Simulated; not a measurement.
# Rh2Si6, a composed functional: a self-consistent calculation at fixed positions

Program: an electronic-structure code (development build), plane waves with its own PAW datasets. The cell is a known structure type with other elements put in, at an estimated volume. It was generated, and needn't be a real material.

## Input

Lengths are in Å, energies in eV and positions fractional. Keys for the starting density, mixing and convergence are left out.

```yaml
crystal:
  lattice:
    - [3.112362, 0.0, 0.0]
    - [1.556181, -4.441677, 0.0]
    - [0.0, 0.0, -8.196747]
  atoms:
    - { symbol: Rh, position: [0.2357, 0.5286, 0.636] }
    - { symbol: Rh, position: [0.7643, 0.4714, 0.136] }
    - { symbol: Si, position: [0.636, 0.728, 0.419] }
    - { symbol: Si, position: [0.364, 0.272, 0.919] }
    - { symbol: Si, position: [0.9507, 0.0986, 0.642] }
    - { symbol: Si, position: [0.0493, 0.9014, 0.142] }
    - { symbol: Si, position: [0.6329, 0.7342, 0.841] }
    - { symbol: Si, position: [0.3671, 0.2658, 0.341] }
kpoints:
  mp_grid: { grid: [4, 3, 1], shift: [0, 0, 0] }
magnetization:
  spin_polarized: false
scf:
  occupations: { method: fermi_dirac }
hamiltonian:
  pseudopotentials: { kind: paw }
  xc:
    exchange: hjs_pbesol
    correlation: pbesol
    exx: { coeff: 0.312, omega: 0.261 }
basis:
  ecutwfc: 420
```

## Result

The hybrid ran on the mesh above. Its free energy and density were then corrected to a 6×4×3 mesh, by adding the change that a PBEsol run showed between the two meshes.

- Free energy: -16490.9497 eV per cell, -2061.3687 eV per atom (its zero depends on the PAW datasets)
- Valence electrons: 58
- k-points at the start of the run: 7
- Spin: not polarised

Electrons near each atom are the smooth valence density's integral over a sphere (radii in Å: Rh 1.40, Si 1.40). The spheres may overlap, only waves up to 11 Å⁻¹ are summed, and the values aren't ionic charges.

| Atom | Electrons |
|---|---|
| Rh 1 | 16.80 |
| Rh 2 | 16.80 |
| Si 3 | 3.48 |
| Si 4 | 3.48 |
| Si 5 | 3.42 |
| Si 6 | 3.42 |
| Si 7 | 3.51 |
| Si 8 | 3.51 |

Long-wave Fourier components of the smooth valence density, as its integral over the cell times exp(-iG·r), in electrons:

| h k l | d, Å | Re | Im |
|---|---|---|---|
| 0 1 0 | 4.442 | -24.3 | 0.00 |
| 0 0 2 | 4.098 | -4.06 | -22.9 |
| 0 1 1 | 3.905 | -3.06 | -2.86 |
| 0 1 -1 | 3.905 | 3.06 | -2.86 |
| 0 1 2 | 3.012 | 2.51 | 19.1 |
| 0 1 -2 | 3.012 | 2.51 | -19.1 |
| 1 0 0 | 2.937 | 1.16 | 0.00 |
| 1 1 0 | 2.937 | 1.15 | 0.00 |
| 1 0 1 | 2.765 | 14.2 | 12.4 |
| 1 0 -1 | 2.765 | -14.2 | 12.4 |
| 1 1 1 | 2.765 | -14.2 | -12.4 |
| 1 1 -1 | 2.765 | 14.2 | -12.4 |
| 1 0 2 | 2.388 | -0.43 | -3.11 |
| 1 0 -2 | 2.388 | -0.43 | 3.11 |

This state isn't known to be the ground state.
